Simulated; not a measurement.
# Hf2FGe3, r2SCAN: a self-consistent calculation at fixed positions

Program: an electronic-structure code (development build), plane waves with its own PAW datasets. The cell is a crystal's, with a point defect. It was generated, and needn't be a real material.

## Input

Lengths are in Å, energies in eV and positions fractional. Keys for the starting density, mixing and convergence are left out.

```yaml
crystal:
  lattice:
    - [3.775501, 0.016841, -0.063493]
    - [1.854637, -7.587722, -0.092057]
    - [0.0629, -0.030387, -3.734416]
  atoms:
    - { symbol: Hf, position: [0.104776, 0.789962, 0.744682] }
    - { symbol: Hf, position: [0.899466, 0.213194, 0.247443] }
    - { symbol: F, position: [0.748053, 0.507284, 0.771417] }
    - { symbol: Ge, position: [0.251358, 0.498731, 0.263363] }
    - { symbol: Ge, position: [0.43663, 0.11757, 0.774445] }
    - { symbol: Ge, position: [0.549172, 0.876987, 0.252801] }
kpoints:
  mp_grid: { grid: [5, 3, 5], shift: [0.5, 0.5, 0.0] }
magnetization:
  spin_polarized: false
scf:
  occupations: { method: fermi_dirac, width: 0.1068 }
  lower_state_search: "off"
hamiltonian:
  pseudopotentials: { kind: paw }
  xc: r2scan
basis:
  ecutwfc: 500
```

## Result

- Free energy: -45185.1021 eV per cell, -7530.8504 eV per atom (its zero depends on the PAW datasets)
- Energy extrapolated to zero smearing: -45185.0528 eV per cell
- Valence electrons: 101
- k-points at the start of the run: 38
- Spin: not polarised

Electrons near each atom are the smooth valence density's integral over a sphere (radii in Å: Hf 1.40, F 0.96, Ge 1.40). The spheres may overlap, only waves up to 11 Å⁻¹ are summed, and the values aren't ionic charges.

| Atom | Electrons |
|---|---|
| Hf 1 | 23.91 |
| Hf 2 | 23.89 |
| F 3 | 6.63 |
| Ge 4 | 12.77 |
| Ge 5 | 13.27 |
| Ge 6 | 13.29 |

Long-wave Fourier components of the smooth valence density, as its integral over the cell times exp(-iG·r), in electrons:

| h k l | d, Å | Re | Im |
|---|---|---|---|
| 0 1 0 | 7.595 | 10.7 | 0.41 |
| 0 2 0 | 3.798 | -17.0 | 0.37 |
| 0 0 1 | 3.732 | 1.00 | -5.04 |
| 1 0 0 | 3.670 | 10.8 | -6.16 |
| 1 1 0 | 3.655 | 10.2 | 2.89 |
| 0 1 1 | 3.372 | -21.3 | 3.02 |
| 0 1 -1 | 3.328 | 23.2 | -7.10 |
| 1 -1 0 | 3.039 | -21.8 | 3.98 |
| 1 2 0 | 3.013 | -22.0 | -4.27 |
| 0 2 1 | 2.684 | 4.00 | -4.93 |
| 1 1 1 | 2.660 | -14.5 | -1.44 |
| 1 0 1 | 2.656 | 9.94 | 1.44 |
| 0 2 -1 | 2.640 | -3.43 | 0.89 |
| 1 0 -1 | 2.580 | -12.2 | 1.20 |

This state isn't known to be the ground state.
